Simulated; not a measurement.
# CaO, a composed functional: a self-consistent calculation at fixed positions

Program: an electronic-structure code (development build), plane waves with its own PAW datasets. The cell matches entry 1563205 of the Crystallography Open Database, at 1.026 times its volume per atom.

## Input

Lengths are in Å, energies in eV and positions fractional. Keys for the starting density, mixing and convergence are left out.

```yaml
crystal:
  lattice:
    - [0.0, 2.44930195, 2.44930195]
    - [2.44930195, 0.0, 2.44930195]
    - [2.44930195, 2.44930195, 0.0]
  atoms:
    - { symbol: Ca, position: [0.0, 0.0, 0.0] }
    - { symbol: O, position: [0.5, 0.5, 0.5] }
kpoints:
  mp_grid: { grid: [6, 6, 6], shift: [0.0, 0.0, 0.0] }
magnetization:
  spin_polarized: false
scf:
  occupations: { method: gaussian, width: 0.097 }
  lower_state_search: "off"
hamiltonian:
  pseudopotentials: { kind: paw }
  xc:
    exchange: { pbe: { weight: 1.0, kappa: 1.244, mu: 0.1217 } }
    correlation: pbe
basis:
  ecutwfc: 420
```

## Result

- Free energy: -2354.0918 eV per cell, -1177.0459 eV per atom (its zero depends on the PAW datasets)
- Energy extrapolated to zero smearing: -2354.0918 eV per cell
- Valence electrons: 16
- k-points at the start of the run: 16
- Spin: not polarised

Electrons near each atom are the smooth valence density's integral over a sphere (radii in Å: Ca 1.40, O 0.95). The spheres may overlap, only waves up to 11 Å⁻¹ are summed, and the values aren't ionic charges.

| Atom | Electrons |
|---|---|
| Ca 1 | 8.58 |
| O 2 | 5.61 |

Long-wave Fourier components of the smooth valence density, as its integral over the cell times exp(-iG·r), in electrons:

| h k l | d, Å | Re | Im |
|---|---|---|---|
| 0 0 1 | 2.828 | 1.00 | 0.00 |
| 0 1 0 | 2.828 | 1.00 | 0.00 |
| 1 0 0 | 2.828 | 1.00 | 0.00 |
| 1 1 1 | 2.828 | 1.00 | 0.00 |
| 0 1 1 | 2.449 | 8.54 | 0.00 |
| 1 0 1 | 2.449 | 8.54 | 0.00 |
| 1 1 0 | 2.449 | 8.54 | 0.00 |
| 1 2 1 | 1.732 | 5.10 | 0.00 |
| 2 1 1 | 1.732 | 5.10 | 0.00 |
| 0 1 -1 | 1.732 | 5.10 | 0.00 |
| 1 0 -1 | 1.732 | 5.10 | 0.00 |
| 1 1 2 | 1.732 | 5.10 | 0.00 |
| 1 -1 0 | 1.732 | 5.10 | 0.00 |
| 0 1 2 | 1.477 | 0.26 | 0.00 |

This state isn't known to be the ground state.
